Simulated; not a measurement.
# La, a composed functional: a self-consistent calculation at fixed positions

Program: an electronic-structure code (development build), plane waves with its own PAW datasets. The system is an isolated atom, molecule or cluster in a periodic box.

## Input

Lengths are in Å, energies in eV and positions fractional. Keys for the starting density, mixing and convergence are left out.

```yaml
crystal:
  lattice:
    - [10.295898, 0.0, 0.0]
    - [0.0, 11.709923, 0.0]
    - [0.0, 0.0, 11.199698]
  atoms:
    - { symbol: La, position: [0.143743, 0.115621, 0.127318] }
kpoints:
  mp_grid: { grid: [1, 1, 1], shift: [0.0, 0.0, 0.0] }
magnetization:
  spin_polarized: false
scf:
  occupations: { method: gaussian, width: 0.1059 }
  lower_state_search: "off"
hamiltonian:
  pseudopotentials: { kind: paw }
  xc: { exchange: rpbe, correlation: lyp }
basis:
  ecutwfc: 420
```

## Result

- Free energy: -6251.0271 eV per cell, -6251.0271 eV per atom (its zero depends on the PAW datasets)
- Energy extrapolated to zero smearing: -6250.9600 eV per cell
- Valence electrons: 11
- k-points at the start of the run: 1
- Spin: not polarised

Electrons near each atom are the smooth valence density's integral over a sphere (radii in Å: La 1.40). The spheres may overlap, only waves up to 11 Å⁻¹ are summed, and the values aren't ionic charges.

| Atom | Electrons |
|---|---|
| La 1 | 8.03 |

Long-wave Fourier components of the smooth valence density, as its integral over the cell times exp(-iG·r), in electrons:

| h k l | d, Å | Re | Im |
|---|---|---|---|
| 0 1 0 | 11.710 | 7.46 | -6.62 |
| 0 0 1 | 11.200 | 6.88 | -7.09 |
| 1 0 0 | 10.296 | 6.00 | -7.61 |
| 0 1 1 | 8.094 | 0.40 | -9.04 |
| 0 1 -1 | 8.094 | 9.02 | 0.66 |
| 1 1 0 | 7.732 | -0.52 | -8.87 |
| 1 -1 0 | 7.732 | 8.75 | -1.56 |
| 1 0 1 | 7.580 | -1.16 | -8.74 |
| 1 0 -1 | 7.580 | 8.77 | -0.91 |
| 1 1 1 | 6.363 | -6.16 | -5.32 |
| 1 1 -1 | 6.363 | 5.50 | -6.01 |
| 1 -1 1 | 6.363 | 4.56 | -6.75 |
| 1 -1 -1 | 6.363 | 6.61 | 4.75 |
| 0 2 0 | 5.855 | 0.92 | -7.77 |

This state isn't known to be the ground state.
